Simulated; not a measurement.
# AgGaSe2, PBE: a self-consistent calculation at fixed positions

Program: an electronic-structure code (development build), plane waves with its own PAW datasets. The cell is a known structure type with other elements put in, at an estimated volume. It was generated, and needn't be a real material.

## Input

Lengths are in Å, energies in eV and positions fractional. Keys for the starting density, mixing and convergence are left out.

```yaml
crystal:
  lattice:
    - [1.847809, 3.200496, 0.0]
    - [-1.847809, 3.200496, 0.0]
    - [-1.847809, 1.066829, 7.208882]
  atoms:
    - { symbol: Ag, position: [0.1527, 0.6946, 0.4581] }
    - { symbol: Ga, position: [0.0, 0.0, 0.0] }
    - { symbol: Se, position: [0.2703, 0.4594, 0.8109] }
    - { symbol: Se, position: [0.7324, 0.5352, 0.1972] }
kpoints:
  mp_grid: { grid: [6, 6, 3], shift: [0.0, 0.5, 0.5] }
magnetization:
  spin_polarized: false
scf:
  occupations: { method: fermi_dirac }
  lower_state_search: "off"
hamiltonian:
  pseudopotentials: { kind: paw }
  xc: pbe
basis:
  ecutwfc: 420
```

## Result

- Free energy: -22312.6499 eV per cell, -5578.1625 eV per atom (its zero depends on the PAW datasets)
- Energy extrapolated to zero smearing: -22312.6469 eV per cell
- Valence electrons: 64
- k-points at the start of the run: 33
- Spin: not polarised

Electrons near each atom are the smooth valence density's integral over a sphere (radii in Å: Ag 1.40, Ga 1.40, Se 1.40). The spheres may overlap, only waves up to 11 Å⁻¹ are summed, and the values aren't ionic charges.

| Atom | Electrons |
|---|---|
| Ag 1 | 17.92 |
| Ga 2 | 12.14 |
| Se 3 | 15.14 |
| Se 4 | 15.13 |

Long-wave Fourier components of the smooth valence density, as the integral over the cell of the density times exp(-iG·r), in electrons:

| h k l | d, Å | Re | Im |
|---|---|---|---|
| 0 0 1 | 7.209 | 5.40 | -4.80 |
| 0 0 2 | 3.604 | 3.85 | 8.03 |
| 1 1 0 | 3.166 | 14.1 | 10.7 |
| 0 1 1 | 3.166 | 14.1 | -10.7 |
| 1 0 0 | 3.166 | 14.1 | -10.7 |
| 0 1 0 | 3.069 | -16.7 | 11.7 |
| 1 1 1 | 3.069 | -16.7 | -11.7 |
| 1 0 -1 | 3.069 | -16.7 | 11.7 |
| 1 1 -1 | 2.754 | 17.8 | -6.97 |
| 0 1 2 | 2.754 | 17.8 | 6.97 |
| 1 0 1 | 2.754 | 17.8 | 6.97 |
| 0 1 -1 | 2.573 | -1.76 | -11.6 |
| 1 0 -2 | 2.573 | -1.76 | -11.6 |
| 1 1 2 | 2.573 | -1.76 | 11.6 |

This state isn't known to be the ground state.
